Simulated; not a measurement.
# SnSb, r2SCAN: a self-consistent calculation at fixed positions

Program: an electronic-structure code (development build), plane waves with its own PAW datasets. The cell is a known structure type with other elements put in, at an estimated volume. It was generated, and needn't be a real material.

## Input

Lengths are in Å, energies in eV and positions fractional. Keys for the starting density, mixing and convergence are left out.

```yaml
crystal:
  lattice:
    - [0.0, 3.153617, 3.153617]
    - [3.153617, 0.0, 3.153617]
    - [3.153617, 3.153617, 0.0]
  atoms:
    - { symbol: Sn, position: [0.0, 0.0, 0.0] }
    - { symbol: Sb, position: [0.25, 0.25, 0.25] }
kpoints:
  mp_grid: { grid: [5, 5, 5], shift: [0.0, 0.0, 0.0] }
magnetization:
  spin_polarized: false
scf:
  occupations: { method: methfessel_paxton, width: 0.0401 }
  lower_state_search: "off"
hamiltonian:
  pseudopotentials: { kind: paw }
  xc: r2scan
basis:
  ecutwfc: 500
```

## Result

- Free energy: -12536.8181 eV per cell, -6268.4090 eV per atom (its zero depends on the PAW datasets)
- Energy extrapolated to zero smearing: -12536.8174 eV per cell
- Valence electrons: 29
- k-points at the start of the run: 10
- Spin: not polarised

Electrons near each atom are the smooth valence density's integral over a sphere (radii in Å: Sn 1.40, Sb 1.40). The spheres may overlap, only waves up to 11 Å⁻¹ are summed, and the values aren't ionic charges.

| Atom | Electrons |
|---|---|
| Sn 1 | 12.39 |
| Sb 2 | 13.27 |

Long-wave Fourier components of the smooth valence density, as the integral over the cell of the density times exp(-iG·r), in electrons:

| h k l | d, Å | Re | Im |
|---|---|---|---|
| 0 0 1 | 3.642 | 9.42 | -10.2 |
| 0 1 0 | 3.642 | 9.42 | -10.2 |
| 1 0 0 | 3.642 | 9.42 | -10.2 |
| 1 1 1 | 3.642 | 9.42 | 10.2 |
| 0 1 1 | 3.154 | -0.75 | 0.00 |
| 1 0 1 | 3.154 | -0.75 | 0.00 |
| 1 1 0 | 3.154 | -0.75 | 0.00 |
| 0 1 -1 | 2.230 | 12.6 | 0.00 |
| 1 0 -1 | 2.230 | 12.6 | 0.00 |
| 1 1 2 | 2.230 | 12.6 | 0.00 |
| 1 2 1 | 2.230 | 12.6 | 0.00 |
| 1 -1 0 | 2.230 | 12.6 | 0.00 |
| 2 1 1 | 2.230 | 12.6 | 0.00 |
| 1 1 -1 | 1.902 | 4.82 | -5.44 |

This state isn't known to be the ground state.
